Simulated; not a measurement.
# Sb2Au2Na4, PBE: a self-consistent calculation at fixed positions

Program: an electronic-structure code (development build), plane waves with its own PAW datasets. The cell is strained, with displaced atoms. It was generated, and needn't be a real material.

## Input

Lengths are in Å, energies in eV and positions fractional. Keys for the starting density, mixing and convergence are left out.

```yaml
crystal:
  lattice:
    - [4.507197, 3.754714, 0.044263]
    - [4.483375, -3.725483, 0.073637]
    - [-0.074217, 0.022689, -5.709422]
  atoms:
    - { symbol: Sb, position: [0.183288, 0.79934, 0.75582] }
    - { symbol: Sb, position: [0.805041, 0.223347, 0.232041] }
    - { symbol: Au, position: [0.484752, 0.51987, 0.007867] }
    - { symbol: Au, position: [0.502432, 0.467322, 0.488151] }
    - { symbol: Na, position: [0.678581, 0.955865, 0.723036] }
    - { symbol: Na, position: [0.333351, 0.062613, 0.260112] }
    - { symbol: Na, position: [0.938356, 0.764851, 0.20992] }
    - { symbol: Na, position: [0.023259, 0.340635, 0.708766] }
kpoints:
  mp_grid: { grid: [3, 3, 3], shift: [0.5, 0.0, 0.5] }
magnetization:
  spin_polarized: false
scf:
  occupations: { method: fermi_dirac, width: 0.1107 }
  lower_state_search: "off"
hamiltonian:
  pseudopotentials: { kind: paw }
  xc: pbe
basis:
  ecutwfc: 420
```

## Result

- Free energy: -45216.1182 eV per cell, -5652.0148 eV per atom (its zero depends on the PAW datasets)
- Energy extrapolated to zero smearing: -45216.1167 eV per cell
- Valence electrons: 104
- k-points at the start of the run: 14
- Spin: not polarised

Electrons near each atom are the smooth valence density's integral over a sphere (radii in Å: Sb 1.40, Au 1.40, Na 1.40). The spheres may overlap, only waves up to 11 Å⁻¹ are summed, and the values aren't ionic charges.

| Atom | Electrons |
|---|---|
| Sb 1 | 13.24 |
| Sb 2 | 13.35 |
| Au 3 | 17.90 |
| Au 4 | 17.90 |
| Na 5 | 8.29 |
| Na 6 | 8.30 |
| Na 7 | 8.38 |
| Na 8 | 8.30 |

Long-wave Fourier components of the smooth valence density, as the integral over the cell of the density times exp(-iG·r), in electrons:

| h k l | d, Å | Re | Im |
|---|---|---|---|
| 1 0 0 | 5.768 | -15.6 | 1.14 |
| 0 1 0 | 5.731 | -15.0 | -1.40 |
| 0 0 1 | 5.708 | 0.02 | -2.06 |
| 1 1 0 | 4.494 | 34.8 | 4.26 |
| 0 1 -1 | 4.091 | 12.9 | 8.25 |
| 1 0 -1 | 4.079 | -9.93 | -4.07 |
| 1 0 1 | 4.036 | 12.3 | 2.98 |
| 0 1 1 | 3.999 | -13.3 | 6.12 |
| 1 -1 0 | 3.740 | 8.08 | -1.72 |
| 1 1 -1 | 3.577 | 4.06 | 2.41 |
| 1 1 1 | 3.487 | 3.06 | -3.58 |
| 1 -1 1 | 3.140 | -13.6 | -4.47 |
| 1 -1 -1 | 3.117 | 14.8 | 8.14 |
| 2 0 0 | 2.884 | 13.7 | 4.14 |

This state isn't known to be the ground state.
